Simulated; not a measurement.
# B8Lu4, PBE: a self-consistent calculation at fixed positions

Program: an electronic-structure code (development build), plane waves with its own PAW datasets. The cell is strained, with displaced atoms. It was generated, and needn't be a real material.

## Input

Lengths are in Å, energies in eV and positions fractional. Keys for the starting density, mixing and convergence are left out.

```yaml
crystal:
  lattice:
    - [3.236668, 0.003489, -3.700034]
    - [-3.243388, 5.623826, -0.011173]
    - [3.236054, -0.011604, 3.699496]
  atoms:
    - { symbol: B, position: [0.446306, 0.363577, 0.921859] }
    - { symbol: B, position: [0.418821, 0.82356, 0.8867] }
    - { symbol: B, position: [0.901649, 0.329493, 0.410235] }
    - { symbol: B, position: [0.904111, 0.856548, 0.395498] }
    - { symbol: B, position: [0.080491, 0.164676, 0.562857] }
    - { symbol: B, position: [0.083933, 0.662216, 0.565632] }
    - { symbol: B, position: [0.579687, 0.160536, 0.093817] }
    - { symbol: B, position: [0.584041, 0.657042, 0.093917] }
    - { symbol: Lu, position: [0.986784, 0.986473, 0.991352] }
    - { symbol: Lu, position: [0.987039, 0.489375, 0.999082] }
    - { symbol: Lu, position: [0.546836, 0.031735, 0.529619] }
    - { symbol: Lu, position: [0.510312, 0.516957, 0.490081] }
kpoints:
  mp_grid: { grid: [4, 3, 4], shift: [0.0, 0.0, 0.0] }
magnetization:
  spin_polarized: false
scf:
  occupations: { method: fermi_dirac }
  lower_state_search: "off"
hamiltonian:
  pseudopotentials: { kind: paw }
  xc: pbe
basis:
  ecutwfc: 420
```

## Result

- Free energy: -60183.6672 eV per cell, -5015.3056 eV per atom (its zero depends on the PAW datasets)
- Energy extrapolated to zero smearing: -60183.5949 eV per cell
- Valence electrons: 124
- k-points at the start of the run: 26
- Spin: not polarised

Electrons near each atom are the smooth valence density's integral over a sphere (radii in Å: B 1.15, Lu 1.40). The spheres may overlap, only waves up to 11 Å⁻¹ are summed, and the values aren't ionic charges.

| Atom | Electrons |
|---|---|
| B 1 | 3.09 |
| B 2 | 2.99 |
| B 3 | 3.14 |
| B 4 | 3.16 |
| B 5 | 3.08 |
| B 6 | 2.96 |
| B 7 | 3.04 |
| B 8 | 3.25 |
| Lu 9 | 23.22 |
| Lu 10 | 23.24 |
| Lu 11 | 23.29 |
| Lu 12 | 23.26 |

Long-wave Fourier components of the smooth valence density, as the integral over the cell of the density times exp(-iG·r), in electrons:

| h k l | d, Å | Re | Im |
|---|---|---|---|
| 0 1 0 | 5.620 | -0.59 | -1.57 |
| 0 1 -1 | 4.477 | -0.48 | -3.23 |
| 1 0 0 | 4.472 | 0.37 | 11.5 |
| 1 -1 0 | 4.469 | 0.31 | 2.92 |
| 0 0 1 | 4.462 | -0.05 | 3.03 |
| 1 0 -1 | 3.700 | 61.9 | -1.70 |
| 1 -1 1 | 3.236 | -0.54 | -7.12 |
| 1 1 -1 | 3.096 | -0.41 | -1.73 |
| 1 -1 -1 | 3.084 | 0.35 | 0.89 |
| 0 2 -1 | 2.976 | 1.55 | 12.5 |
| 1 1 0 | 2.971 | 2.67 | 5.44 |
| 1 -2 0 | 2.969 | 0.57 | -6.67 |
| 0 1 1 | 2.963 | 0.26 | 6.82 |
| 0 2 0 | 2.810 | 59.9 | -4.92 |

This state isn't known to be the ground state.
